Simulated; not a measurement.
# SLa, a composed functional: a self-consistent calculation at fixed positions

Program: an electronic-structure code (development build), plane waves with its own PAW datasets. The cell is a known structure type with other elements put in, then strained and with its atoms displaced. It was generated, and needn't be a real material.

## Input

Lengths are in Å, energies in eV and positions fractional. Keys for the starting density, mixing and convergence are left out.

```yaml
crystal:
  lattice:
    - [0.006666, 2.825651, 2.841666]
    - [2.831814, -0.005862, 2.854195]
    - [2.82519, 2.831556, 0.000761]
  atoms:
    - { symbol: S, position: [0.52268, 0.448577, 0.539695] }
    - { symbol: La, position: [0.990437, 0.98725, 0.000723] }
kpoints:
  mp_grid: { grid: [6, 6, 6], shift: [0.0, 0.5, 0.5] }
magnetization:
  spin_polarized: false
scf:
  occupations: { method: cold, width: 0.0409 }
  lower_state_search: "off"
hamiltonian:
  pseudopotentials: { kind: paw }
  xc:
    exchange: { pbe: { weight: 1.0, kappa: 0.563, mu: 0.1196 } }
    correlation: lyp
basis:
  ecutwfc: 420
```

## Result

- Free energy: -7023.7615 eV per cell, -3511.8807 eV per atom (its zero depends on the PAW datasets)
- Energy extrapolated to zero smearing: -7023.7616 eV per cell
- Valence electrons: 17
- k-points at the start of the run: 108
- Spin: not polarised

Electrons near each atom are the smooth valence density's integral over a sphere (radii in Å: S 1.32, La 1.40). The spheres may overlap, only waves up to 11 Å⁻¹ are summed, and the values aren't ionic charges.

| Atom | Electrons |
|---|---|
| S 1 | 5.57 |
| La 2 | 8.37 |

Long-wave Fourier components of the smooth valence density, as its integral over the cell times exp(-iG·r), in electrons:

| h k l | d, Å | Re | Im |
|---|---|---|---|
| 0 1 0 | 3.283 | 1.72 | -0.62 |
| 1 1 1 | 3.274 | 1.53 | 0.85 |
| 0 0 1 | 3.273 | 1.66 | 0.75 |
| 1 0 0 | 3.264 | 1.58 | 0.72 |
| 1 1 0 | 2.848 | 6.04 | 0.95 |
| 1 0 1 | 2.832 | 5.86 | -0.74 |
| 0 1 1 | 2.825 | 6.00 | 0.45 |
| 0 1 -1 | 2.012 | 2.13 | 0.60 |
| 1 2 1 | 2.010 | 2.23 | 0.52 |
| 2 1 1 | 2.004 | 2.19 | 0.08 |
| 1 0 -1 | 2.001 | 2.23 | 0.18 |
| 1 1 2 | 2.000 | 2.16 | -0.09 |
| 1 -1 0 | 2.000 | 2.12 | -0.41 |
| 1 2 0 | 1.719 | 0.41 | 0.00 |

This state isn't known to be the ground state.
